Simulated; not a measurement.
# Tl2S4Ni2, BLYP: a self-consistent calculation at fixed positions

Program: an electronic-structure code (development build), plane waves with its own PAW datasets. The cell is a known structure type with other elements put in, at an estimated volume. It was generated, and needn't be a real material.

## Input

Lengths are in Å, energies in eV and positions fractional. Keys for the starting density, mixing and convergence are left out.

```yaml
crystal:
  lattice:
    - [1.78625, 3.093879, 0.0]
    - [5.358752, -3.093879, 0.0]
    - [-1.786251, 1.03129, 7.377922]
  atoms:
    - { symbol: Tl, position: [0.0, 0.1667, 0.5001] }
    - { symbol: Tl, position: [0.5, 0.6667, 0.5001] }
    - { symbol: S, position: [0.0, 0.39, 0.17] }
    - { symbol: S, position: [0.5, 0.89, 0.17] }
    - { symbol: Ni, position: [0.0, 0.0, 0.0] }
    - { symbol: Ni, position: [0.5, 0.5, 0.0] }
    - { symbol: S, position: [0.0, 0.61, 0.83] }
    - { symbol: S, position: [0.5, 0.11, 0.83] }
kpoints:
  mp_grid: { grid: [5, 3, 3], shift: [0.5, 0.5, 0.0] }
magnetization:
  spin_polarized: true
  magnetic_field: -8.65
scf:
  occupations: { method: cold, width: 0.0696 }
hamiltonian:
  pseudopotentials: { kind: paw }
  xc: blyp
basis:
  ecutwfc: 420
```

## Result

- Free energy: -38268.8825 eV per cell, -4783.6103 eV per atom (its zero depends on the PAW datasets)
- Energy extrapolated to zero smearing: -38268.8829 eV per cell
- Valence electrons: 86
- k-points at the start of the run: 15
- Spin: collinear
- Total spin moment of the cell: about -1.1 μB

Electrons near each atom are the smooth valence density's integral over a sphere (radii in Å: Tl 1.40, S 1.32, Ni 1.38). The spheres may overlap, only waves up to 11 Å⁻¹ are summed, and the values aren't ionic charges. The spin moments are the program's own, from other spheres that don't overlap.

| Atom | Electrons | Spin moment, μB |
|---|---|---|
| Tl 1 | 11.20 | -0.03 |
| Tl 2 | 11.20 | -0.03 |
| S 3 | 5.25 | -0.04 |
| S 4 | 5.25 | -0.04 |
| Ni 5 | 17.60 | -0.39 |
| Ni 6 | 17.60 | -0.39 |
| S 7 | 5.25 | -0.03 |
| S 8 | 5.25 | -0.03 |

Long-wave Fourier components of the smooth valence density, as its integral over the cell times exp(-iG·r), in electrons:

| h k l | d, Å | Re | Im |
|---|---|---|---|
| 0 0 1 | 7.378 | 21.3 | 0.02 |
| 0 0 2 | 3.689 | 38.5 | -0.02 |
| 1 1 0 | 3.064 | 26.0 | -12.2 |
| 1 -1 0 | 3.064 | 26.0 | 12.2 |
| 0 2 -1 | 3.064 | 26.1 | 12.2 |
| 1 1 -1 | 2.980 | 22.2 | 11.9 |
| 1 -1 1 | 2.980 | 22.2 | -11.9 |
| 0 2 0 | 2.980 | 22.2 | -11.9 |
| 1 1 1 | 2.700 | 11.6 | 10.6 |
| 1 -1 -1 | 2.700 | 11.6 | -10.6 |
| 0 2 -2 | 2.700 | 11.7 | -10.6 |
| 1 -1 2 | 2.536 | 37.4 | 9.80 |
| 1 1 -2 | 2.536 | 37.4 | -9.80 |
| 0 2 1 | 2.536 | 37.4 | 9.80 |

This state isn't known to be the ground state.
